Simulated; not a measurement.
# Nd2Fe2Si4, PBE: a self-consistent calculation at fixed positions

Program: an electronic-structure code (development build), plane waves with its own PAW datasets. The cell is disordered. It was generated, and needn't be a real material.

## Input

Lengths are in Å, energies in eV and positions fractional. Keys for the starting density, mixing and convergence are left out.

```yaml
crystal:
  lattice:
    - [4.244344, 0.246459, -0.374033]
    - [1.415503, 5.794242, 0.49812]
    - [-0.087495, -0.748371, 6.059531]
  atoms:
    - { symbol: Nd, position: [0.502908, 0.249111, 0.395154] }
    - { symbol: Nd, position: [0.274055, 0.130791, 0.875153] }
    - { symbol: Fe, position: [0.110159, 0.905966, 0.244332] }
    - { symbol: Fe, position: [0.386676, 0.692171, 0.63073] }
    - { symbol: Si, position: [0.682693, 0.765031, 0.344408] }
    - { symbol: Si, position: [0.86911, 0.443076, 0.143572] }
    - { symbol: Si, position: [0.835374, 0.887119, 0.686326] }
    - { symbol: Si, position: [0.953476, 0.503172, 0.602259] }
kpoints:
  mp_grid: { grid: [5, 3, 3], shift: [0.0, 0.0, 0.0] }
magnetization:
  spin_polarized: false
scf:
  occupations: { method: fermi_dirac }
  lower_state_search: "off"
hamiltonian:
  pseudopotentials: { kind: paw }
  xc: pbe
basis:
  ecutwfc: 420
```

## Result

- Free energy: -26161.7534 eV per cell, -3270.2192 eV per atom (its zero depends on the PAW datasets)
- Energy extrapolated to zero smearing: -26161.2327 eV per cell
- Valence electrons: 76
- k-points at the start of the run: 23
- Spin: not polarised

Electrons near each atom are the smooth valence density's integral over a sphere (radii in Å: Nd 1.40, Fe 1.40, Si 1.40). The spheres may overlap, only waves up to 11 Å⁻¹ are summed, and the values aren't ionic charges.

| Atom | Electrons |
|---|---|
| Nd 1 | 11.78 |
| Nd 2 | 11.71 |
| Fe 3 | 15.57 |
| Fe 4 | 15.97 |
| Si 5 | 4.11 |
| Si 6 | 3.37 |
| Si 7 | 3.85 |
| Si 8 | 3.89 |

Long-wave Fourier components of the smooth valence density, as the integral over the cell of the density times exp(-iG·r), in electrons:

| h k l | d, Å | Re | Im |
|---|---|---|---|
| 0 0 1 | 6.070 | -13.8 | -3.11 |
| 0 1 0 | 5.739 | 11.4 | 6.20 |
| 0 1 -1 | 4.189 | 10.4 | 0.68 |
| 0 1 1 | 4.151 | 4.93 | -16.4 |
| 1 0 0 | 4.071 | -6.57 | -20.1 |
| 1 1 0 | 3.875 | 12.7 | -4.77 |
| 1 0 -1 | 3.552 | 7.55 | 9.72 |
| 1 1 -1 | 3.430 | -17.8 | 2.26 |
| 1 0 1 | 3.233 | 14.7 | -12.0 |
| 1 1 1 | 3.124 | -1.65 | -12.8 |
| 0 0 2 | 3.035 | -11.8 | -1.26 |
| 1 -1 0 | 2.952 | 3.14 | -11.4 |
| 0 2 0 | 2.869 | -9.75 | -1.55 |
| 1 2 0 | 2.736 | 11.4 | 17.7 |

This state isn't known to be the ground state. Spin polarisation was switched off, and a magnetic state may lie much lower.
